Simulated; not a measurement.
# H16Cr8Zn, a composed functional: a self-consistent calculation at fixed positions

Program: an electronic-structure code (development build), plane waves with its own PAW datasets. The cell is a crystal's, with a point defect. It was generated, and needn't be a real material.

## Input

Lengths are in Å, energies in eV and positions fractional. Keys for the starting density, mixing and convergence are left out.

```yaml
crystal:
  lattice:
    - [0.043751, 4.144096, 4.222827]
    - [3.9853, 0.19416, 4.072418]
    - [3.987648, -0.10431, -4.074765]
  atoms:
    - { symbol: H, position: [0.239504, 0.140697, 0.113196] }
    - { symbol: H, position: [0.262614, 0.602968, 0.132669] }
    - { symbol: H, position: [0.722061, 0.157796, 0.112297] }
    - { symbol: H, position: [0.268159, 0.123445, 0.632331] }
    - { symbol: H, position: [0.742114, 0.611814, 0.122971] }
    - { symbol: H, position: [0.248328, 0.642392, 0.62614] }
    - { symbol: H, position: [0.742759, 0.137072, 0.627597] }
    - { symbol: H, position: [0.741295, 0.60482, 0.603867] }
    - { symbol: H, position: [0.753656, 0.378952, 0.373116] }
    - { symbol: H, position: [0.701964, 0.883764, 0.311471] }
    - { symbol: H, position: [0.246161, 0.38208, 0.384841] }
    - { symbol: H, position: [0.781588, 0.377967, 0.902182] }
    - { symbol: H, position: [0.275611, 0.868924, 0.386444] }
    - { symbol: H, position: [0.74035, 0.898647, 0.87314] }
    - { symbol: H, position: [0.26786, 0.37336, 0.870753] }
    - { symbol: H, position: [0.240353, 0.891505, 0.864762] }
    - { symbol: Cr, position: [0.993361, 0.985473, 0.981438] }
    - { symbol: Cr, position: [0.982808, 0.532932, 0.006656] }
    - { symbol: Cr, position: [0.493234, 0.003059, 0.995977] }
    - { symbol: Cr, position: [0.980666, 0.002136, 0.462175] }
    - { symbol: Cr, position: [0.486828, 0.4967, 0.994069] }
    - { symbol: Cr, position: [0.007881, 0.499533, 0.504513] }
    - { symbol: Cr, position: [0.491608, 0.014935, 0.495241] }
    - { symbol: Cr, position: [0.486796, 0.521957, 0.500015] }
    - { symbol: Zn, position: [0.532054, 0.733658, 0.727369] }
kpoints:
  mp_grid: { grid: [5, 4, 4], shift: [0.5, 0.0, 0.0] }
magnetization:
  spin_polarized: false
scf:
  occupations: { method: fermi_dirac, width: 0.1357 }
  lower_state_search: "off"
hamiltonian:
  pseudopotentials: { kind: paw }
  xc: { exchange: r2scan, correlation: pbe }
basis:
  ecutwfc: 500
```

## Result

- Free energy: -30621.1705 eV per cell, -1224.8468 eV per atom (its zero depends on the PAW datasets)
- Energy extrapolated to zero smearing: -30620.7723 eV per cell
- Valence electrons: 140
- k-points at the start of the run: 42
- Spin: not polarised

Electrons near each atom are the smooth valence density's integral over a sphere (radii in Å: H 0.66, Cr 1.40, Zn 1.40). The spheres may overlap, only waves up to 11 Å⁻¹ are summed, and the values aren't ionic charges.

| Atom | Electrons |
|---|---|
| H 1 | 0.78 |
| H 2 | 0.85 |
| H 3 | 0.88 |
| H 4 | 0.87 |
| H 5 | 0.84 |
| H 6 | 0.88 |
| H 7 | 0.82 |
| H 8 | 0.87 |
| H 9 | 0.80 |
| H 10 | 0.88 |
| H 11 | 0.84 |
| H 12 | 0.84 |
| H 13 | 0.92 |
| H 14 | 0.90 |
| H 15 | 0.85 |
| H 16 | 0.81 |
| Cr 17 | 14.18 |
| Cr 18 | 15.00 |
| Cr 19 | 14.75 |
| Cr 20 | 14.35 |
| Cr 21 | 14.58 |
| Cr 22 | 14.22 |
| Cr 23 | 14.73 |
| Cr 24 | 15.32 |
| Zn 25 | 16.09 |

Long-wave Fourier components of the smooth valence density, as the integral over the cell of the density times exp(-iG·r), in electrons:

| h k l | d, Å | Re | Im |
|---|---|---|---|
| 1 1 0 | 4.785 | -1.29 | -5.19 |
| 1 0 -1 | 4.715 | 3.09 | 12.7 |
| 0 0 1 | 4.559 | -0.93 | 8.66 |
| 0 1 0 | 4.488 | -1.04 | 12.8 |
| 1 1 -1 | 4.065 | -9.40 | 4.99 |
| 1 0 0 | 3.986 | -10.2 | 1.44 |
| 0 1 1 | 3.986 | -8.71 | -1.37 |
| 2 1 -1 | 2.958 | 7.55 | -4.99 |
| 1 1 1 | 2.851 | 8.16 | 1.87 |
| 1 0 -2 | 2.849 | 6.18 | -7.85 |
| 1 2 0 | 2.843 | 7.69 | 1.86 |
| 1 -1 -1 | 2.787 | 7.87 | -8.42 |
| 0 1 -1 | 2.746 | 8.38 | 2.44 |
| 2 2 -1 | 2.498 | 1.97 | 11.4 |

This state isn't known to be the ground state. Spin polarisation was switched off, and a magnetic state may lie much lower.
